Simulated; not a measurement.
# ClDy, PBE: a self-consistent calculation at fixed positions

Program: an electronic-structure code (development build), plane waves with its own PAW datasets. The system is an isolated atom, molecule or cluster in a periodic box.

## Input

Lengths are in Å, energies in eV and positions fractional. Keys for the starting density, mixing and convergence are left out.

```yaml
crystal:
  lattice:
    - [11.142639, 0.0, 0.0]
    - [0.0, 11.205152, 0.0]
    - [0.0, 0.0, 8.383485]
  atoms:
    - { symbol: Cl, position: [0.176066, 0.205096, 0.984145] }
    - { symbol: Dy, position: [0.869912, 0.066216, 0.003377] }
kpoints:
  mp_grid: { grid: [1, 1, 1], shift: [0.0, 0.0, 0.0] }
magnetization:
  spin_polarized: false
scf:
  occupations: { method: fermi_dirac }
  lower_state_search: "off"
hamiltonian:
  pseudopotentials: { kind: paw }
  xc: pbe
basis:
  ecutwfc: 420
```

## Result

- Free energy: -11680.2860 eV per cell, -5840.1430 eV per atom (its zero depends on the PAW datasets)
- Energy extrapolated to zero smearing: -11679.7953 eV per cell
- Valence electrons: 27
- k-points at the start of the run: 1
- Spin: not polarised

Electrons near each atom are the smooth valence density's integral over a sphere (radii in Å: Cl 1.28, Dy 1.40). The spheres may overlap, only waves up to 11 Å⁻¹ are summed, and the values aren't ionic charges.

| Atom | Electrons |
|---|---|
| Cl 1 | 6.07 |
| Dy 2 | 17.75 |

Long-wave Fourier components of the smooth valence density, as its integral over the cell times exp(-iG·r), in electrons:

| h k l | d, Å | Re | Im |
|---|---|---|---|
| 0 1 0 | 11.205 | 19.0 | -14.4 |
| 1 0 0 | 11.143 | 15.9 | 7.14 |
| 0 0 1 | 8.383 | 24.9 | 0.30 |
| 1 1 0 | 7.901 | 11.5 | 2.38 |
| 1 -1 0 | 7.901 | 12.6 | 18.2 |
| 0 1 1 | 6.713 | 18.2 | -13.4 |
| 0 1 -1 | 6.713 | 17.3 | -13.0 |
| 1 0 1 | 6.699 | 15.7 | 7.00 |
| 1 0 -1 | 6.699 | 14.0 | 6.92 |
| 1 1 1 | 5.750 | 11.6 | 1.66 |
| 1 1 -1 | 5.750 | 10.5 | 3.20 |
| 1 -1 1 | 5.750 | 11.8 | 17.5 |
| 1 -1 -1 | 5.750 | 11.3 | 16.6 |
| 0 2 0 | 5.603 | 6.24 | -15.6 |

This state isn't known to be the ground state.
